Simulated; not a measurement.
# Al2Nb6, ωPBEh: a self-consistent calculation at fixed positions

Program: an electronic-structure code (development build), plane waves with its own PAW datasets. The cell is a known structure type with other elements put in, at an estimated volume. It was generated, and needn't be a real material.

## Input

Lengths are in Å, energies in eV and positions fractional. Keys for the starting density, mixing and convergence are left out.

```yaml
crystal:
  lattice:
    - [2.934004, 5.081853, 0.0]
    - [-5.868019, 0.0, 0.0]
    - [0.0, 0.0, 4.722886]
  atoms:
    - { symbol: Al, position: [0.6667, 0.3334, 0.25] }
    - { symbol: Al, position: [0.3333, 0.6667, 0.75] }
    - { symbol: Nb, position: [0.666, 0.833, 0.25] }
    - { symbol: Nb, position: [0.833, 0.666, 0.75] }
    - { symbol: Nb, position: [0.167, 0.833, 0.25] }
    - { symbol: Nb, position: [0.334, 0.167, 0.75] }
    - { symbol: Nb, position: [0.167, 0.334, 0.25] }
    - { symbol: Nb, position: [0.833, 0.167, 0.75] }
kpoints:
  mp_grid: { grid: [2, 2, 2], shift: [0, 0, 0] }
magnetization:
  spin_polarized: false
scf:
  occupations: { method: cold, width: 0.0128 }
hamiltonian:
  pseudopotentials: { kind: paw }
  xc: wpbeh
basis:
  ecutwfc: 420
```

## Result

The hybrid ran on the mesh above. Its free energy and density were then corrected to a 4×4×4 mesh, by adding the change that a PBE run showed between the two meshes.

- Free energy: -28394.6601 eV per cell, -3549.3325 eV per atom (its zero depends on the PAW datasets)
- Valence electrons: 84
- k-points at the start of the run: 6
- Spin: not polarised

Electrons near each atom are the smooth valence density's integral over a sphere (radii in Å: Al 1.40, Nb 1.40). The spheres may overlap, only waves up to 11 Å⁻¹ are summed, and the values aren't ionic charges.

| Atom | Electrons |
|---|---|
| Al 1 | 2.37 |
| Al 2 | 2.37 |
| Nb 3 | 11.40 |
| Nb 4 | 11.40 |
| Nb 5 | 11.40 |
| Nb 6 | 11.40 |
| Nb 7 | 11.40 |
| Nb 8 | 11.40 |

Long-wave Fourier components of the smooth valence density, as the integral over the cell of the density times exp(-iG·r), in electrons:

| h k l | d, Å | Re | Im |
|---|---|---|---|
| 0 1 0 | 5.082 | 8.28 | 0.00 |
| 1 -1 0 | 5.082 | 8.28 | 0.00 |
| 1 0 0 | 5.082 | 8.28 | 0.00 |
| 0 1 1 | 3.459 | 12.0 | 0.00 |
| 0 1 -1 | 3.459 | -12.0 | 0.00 |
| 1 -1 1 | 3.459 | 12.0 | 0.00 |
| 1 -1 -1 | 3.459 | -12.0 | 0.00 |
| 1 0 1 | 3.459 | -12.1 | 0.00 |
| 1 0 -1 | 3.459 | 12.1 | 0.00 |
| 1 -2 0 | 2.934 | -12.1 | 0.00 |
| 1 1 0 | 2.934 | -12.1 | 0.00 |
| 2 -1 0 | 2.934 | -12.1 | 0.00 |
| 0 2 0 | 2.541 | -16.7 | 0.00 |
| 2 -2 0 | 2.541 | -16.7 | 0.00 |

This state isn't known to be the ground state.
